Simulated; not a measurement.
# O6WBa2Ni, r2SCAN: a self-consistent calculation at fixed positions

Program: an electronic-structure code (development build), plane waves with its own PAW datasets. The cell is disordered. It was generated, and needn't be a real material.

## Input

Lengths are in Å, energies in eV and positions fractional. Keys for the starting density, mixing and convergence are left out.

```yaml
crystal:
  lattice:
    - [5.997558, -0.012568, -1.047984]
    - [0.117115, 4.304835, 1.290315]
    - [-0.07855, -0.722924, 5.001203]
  atoms:
    - { symbol: O, position: [0.974837, 0.993739, 0.987039] }
    - { symbol: O, position: [0.720951, 0.128484, 0.884409] }
    - { symbol: O, position: [0.565617, 0.764552, 0.150321] }
    - { symbol: O, position: [0.03774, 0.560448, 0.405987] }
    - { symbol: O, position: [0.202409, 0.154439, 0.87053] }
    - { symbol: O, position: [0.458782, 0.039698, 0.888426] }
    - { symbol: W, position: [0.223039, 0.656251, 0.953393] }
    - { symbol: Ba, position: [0.728899, 0.666724, 0.653543] }
    - { symbol: Ba, position: [0.259324, 0.094111, 0.397473] }
    - { symbol: Ni, position: [0.796512, 0.270124, 0.244675] }
kpoints:
  mp_grid: { grid: [3, 4, 4], shift: [0.0, 0.5, 0.5] }
magnetization:
  spin_polarized: false
scf:
  occupations: { method: gaussian, width: 0.01 }
  lower_state_search: "off"
hamiltonian:
  pseudopotentials: { kind: paw }
  xc: r2scan
basis:
  ecutwfc: 500
```

## Result

- Free energy: -31566.2812 eV per cell, -3156.6281 eV per atom (its zero depends on the PAW datasets)
- Energy extrapolated to zero smearing: -31566.2810 eV per cell
- Valence electrons: 88
- k-points at the start of the run: 24
- Spin: not polarised

Electrons near each atom are the smooth valence density's integral over a sphere (radii in Å: O 0.95, W 1.40, Ba 1.40, Ni 1.38). The spheres may overlap, only waves up to 11 Å⁻¹ are summed, and the values aren't ionic charges.

| Atom | Electrons |
|---|---|
| O 1 | 5.63 |
| O 2 | 5.66 |
| O 3 | 5.58 |
| O 4 | 5.58 |
| O 5 | 5.66 |
| O 6 | 5.67 |
| W 7 | 12.21 |
| Ba 8 | 7.55 |
| Ba 9 | 7.59 |
| Ni 10 | 17.51 |

Long-wave Fourier components of the smooth valence density, as its integral over the cell times exp(-iG·r), in electrons:

| h k l | d, Å | Re | Im |
|---|---|---|---|
| 1 0 0 | 5.983 | 6.52 | 4.95 |
| 0 0 1 | 4.914 | 17.5 | -7.76 |
| 0 1 0 | 4.447 | 6.60 | -7.18 |
| 1 0 -1 | 4.194 | -14.7 | 0.78 |
| 1 1 0 | 3.572 | 6.66 | -6.83 |
| 1 -1 0 | 3.567 | -17.8 | 3.58 |
| 0 1 1 | 3.563 | -0.17 | 7.61 |
| 1 0 1 | 3.496 | 8.85 | -9.42 |
| 1 -1 -1 | 3.256 | -9.09 | -3.77 |
| 0 1 -1 | 3.083 | 19.1 | -5.32 |
| 2 0 0 | 2.991 | -17.9 | -1.27 |
| 1 1 1 | 2.898 | 2.76 | -6.31 |
| 1 1 -1 | 2.880 | 19.3 | 14.9 |
| 2 0 -1 | 2.793 | -9.00 | -3.31 |

This state isn't known to be the ground state.
